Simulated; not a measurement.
# Zr8Re16, r2SCAN: a self-consistent calculation at fixed positions

Program: an electronic-structure code (development build), plane waves with its own PAW datasets. The cell is a slab in vacuum. It was generated, and needn't be a real material.

## Input

Lengths are in Å, energies in eV and positions fractional. Keys for the starting density, mixing and convergence are left out.

```yaml
crystal:
  lattice:
    - [5.36931, 0.0, 0.0]
    - [-2.687119, 4.695613, 0.0]
    - [0.0, 0.0, 32.61990835]
  atoms:
    - { symbol: Zr, position: [0.328615, 0.663541, 0.34651362] }
    - { symbol: Zr, position: [0.366212, 0.699539, 0.60964282] }
    - { symbol: Zr, position: [0.696038, 0.343487, 0.47538188] }
    - { symbol: Zr, position: [0.702378, 0.364532, 0.73942294] }
    - { symbol: Zr, position: [0.334321, 0.669175, 0.44582569] }
    - { symbol: Zr, position: [0.343567, 0.672651, 0.70732855] }
    - { symbol: Zr, position: [0.66908, 0.341865, 0.31508792] }
    - { symbol: Zr, position: [0.697169, 0.355352, 0.57946904] }
    - { symbol: Re, position: [0.839802, 0.671857, 0.39597275] }
    - { symbol: Re, position: [0.874404, 0.693125, 0.66026313] }
    - { symbol: Re, position: [0.166043, 0.829168, 0.26466144] }
    - { symbol: Re, position: [0.176977, 0.844781, 0.52763382] }
    - { symbol: Re, position: [0.336856, 0.181874, 0.39654453] }
    - { symbol: Re, position: [0.362669, 0.185415, 0.65865264] }
    - { symbol: Re, position: [0.164819, 0.341455, 0.26279545] }
    - { symbol: Re, position: [0.183323, 0.354846, 0.5271061] }
    - { symbol: Re, position: [0.845, 0.166854, 0.39619388] }
    - { symbol: Re, position: [0.84966, 0.19181, 0.65923322] }
    - { symbol: Re, position: [0.667148, 0.828426, 0.26057707] }
    - { symbol: Re, position: [0.677991, 0.855347, 0.52549384] }
    - { symbol: Re, position: [0.005653, 0.013839, 0.33024309] }
    - { symbol: Re, position: [0.022333, 0.022227, 0.59310623] }
    - { symbol: Re, position: [0.998102, 0.019081, 0.46050247] }
    - { symbol: Re, position: [0.020102, 0.024776, 0.72185468] }
kpoints:
  mp_grid: { grid: [4, 4, 1], shift: [0.0, 0.5, 0.0] }
magnetization:
  spin_polarized: false
scf:
  occupations: { method: fermi_dirac, width: 0.0163 }
  lower_state_search: "off"
hamiltonian:
  pseudopotentials: { kind: paw }
  xc: r2scan
efield:
  axis: 3
  dipole_correction: true
basis:
  ecutwfc: 500
```

## Result

- Free energy: -207650.9706 eV per cell, -8652.1238 eV per atom (its zero depends on the PAW datasets)
- Energy extrapolated to zero smearing: -207650.9590 eV per cell
- Valence electrons: 336
- k-points at the start of the run: 8
- Spin: not polarised

Electrons near each atom are the smooth valence density's integral over a sphere (radii in Å: Zr 1.40, Re 1.40). The spheres may overlap, only waves up to 11 Å⁻¹ are summed, and the values aren't ionic charges.

| Atom | Electrons |
|---|---|
| Zr 1 | 9.90 |
| Zr 2 | 9.92 |
| Zr 3 | 9.96 |
| Zr 4 | 9.85 |
| Zr 5 | 9.95 |
| Zr 6 | 9.87 |
| Zr 7 | 9.85 |
| Zr 8 | 9.92 |
| Re 9 | 13.81 |
| Re 10 | 13.85 |
| Re 11 | 13.58 |
| Re 12 | 13.77 |
| Re 13 | 13.83 |
| Re 14 | 13.84 |
| Re 15 | 13.55 |
| Re 16 | 13.78 |
| Re 17 | 13.91 |
| Re 18 | 13.86 |
| Re 19 | 13.51 |
| Re 20 | 13.80 |
| Re 21 | 13.77 |
| Re 22 | 13.81 |
| Re 23 | 13.93 |
| Re 24 | 13.64 |

Long-wave Fourier components of the smooth valence density, as its integral over the cell times exp(-iG·r), in electrons:

| h k l | d, Å | Re | Im |
|---|---|---|---|
| 0 0 1 | 32.620 | -202 | -10.3 |
| 0 0 2 | 16.310 | -16.6 | -2.75 |
| 0 0 3 | 10.873 | 65.1 | 9.95 |
| 0 0 4 | 8.155 | 14.7 | 9.47 |
| 0 0 5 | 6.524 | -34.5 | -17.9 |
| 0 0 6 | 5.437 | -13.9 | -11.9 |
| 0 1 0 | 4.696 | 30.8 | -3.42 |
| 1 -1 0 | 4.662 | 31.1 | 3.68 |
| 1 0 0 | 4.660 | 39.2 | -2.17 |
| 0 0 7 | 4.660 | 15.9 | 40.5 |
| 0 1 1 | 4.648 | -9.28 | 2.32 |
| 0 1 -1 | 4.648 | -31.0 | 5.67 |
| 1 -1 1 | 4.615 | -6.59 | -6.41 |
| 1 -1 -1 | 4.615 | -30.5 | 2.98 |

This state isn't known to be the ground state.
